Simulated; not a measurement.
# Se2CsNi2, r2SCAN +U: a self-consistent calculation at fixed positions

Program: an electronic-structure code (development build), plane waves with its own PAW datasets. The cell is a known structure type with other elements put in, then strained and with its atoms displaced. It was generated, and needn't be a real material.

## Input

Lengths are in Å, energies in eV and positions fractional. Keys for the starting density, mixing and convergence are left out.

```yaml
crystal:
  lattice:
    - [-0.006251, 4.022437, 0.007967]
    - [4.05044, -0.006251, 0.01375]
    - [1.998421, 1.994376, -6.972206]
  atoms:
    - { symbol: Se, position: [0.393372, 0.335844, 0.276189] }
    - { symbol: Se, position: [0.733291, 0.685316, 0.734241] }
    - { symbol: Cs, position: [0.988195, 0.029674, 0.004518] }
    - { symbol: Ni, position: [0.770748, 0.186074, 0.554273] }
    - { symbol: Ni, position: [0.321241, 0.787591, 0.472792] }
kpoints:
  mp_grid: { grid: [5, 5, 3], shift: [0.0, 0.0, 0.5] }
magnetization:
  spin_polarized: false
scf:
  occupations: { method: fermi_dirac }
  lower_state_search: "off"
hamiltonian:
  pseudopotentials: { kind: paw }
  xc: r2scan
  hubbard:
    projectors: all-electron-ortho-atomic
    sites: [{ species: Ni, l: d, u_eff: 3.92 }]
basis:
  ecutwfc: 500
```

## Result

- Free energy: -28330.4016 eV per cell, -5666.0803 eV per atom (its zero depends on the PAW datasets)
- Energy extrapolated to zero smearing: -28330.3181 eV per cell
- Valence electrons: 77
- k-points at the start of the run: 38
- Spin: not polarised

Electrons near each atom are the smooth valence density's integral over a sphere (radii in Å: Se 1.40, Cs 1.40, Ni 1.38). The spheres may overlap, only waves up to 11 Å⁻¹ are summed, and the values aren't ionic charges.

| Atom | Electrons |
|---|---|
| Se 1 | 15.04 |
| Se 2 | 15.23 |
| Cs 3 | 6.77 |
| Ni 4 | 17.61 |
| Ni 5 | 17.43 |

Eigenvalues of the Hubbard occupation matrices (for one spin):

- Ni 4 3d: 0.76 0.88 0.94 0.95 0.96
- Ni 5 3d: 0.75 0.87 0.95 0.95 0.97

Long-wave Fourier components of the smooth valence density, as its integral over the cell times exp(-iG·r), in electrons:

| h k l | d, Å | Re | Im |
|---|---|---|---|
| 0 0 1 | 6.983 | -29.5 | 2.70 |
| 0 1 0 | 3.897 | 2.55 | 0.69 |
| 0 1 1 | 3.883 | -18.1 | 1.10 |
| 1 0 0 | 3.869 | -11.2 | 6.36 |
| 1 0 1 | 3.861 | -16.5 | 9.67 |
| 0 0 2 | 3.491 | 5.86 | -3.02 |
| 0 1 -1 | 3.066 | 8.91 | -3.74 |
| 1 0 -1 | 3.050 | 33.1 | -9.24 |
| 0 1 2 | 3.045 | 12.3 | -2.22 |
| 1 0 2 | 3.038 | 25.2 | -11.0 |
| 1 -1 0 | 2.859 | -2.00 | 3.39 |
| 1 1 1 | 2.850 | -5.69 | -1.92 |
| 1 -1 1 | 2.647 | 20.2 | -8.71 |
| 1 1 0 | 2.645 | 14.4 | 0.13 |

This state isn't known to be the ground state.
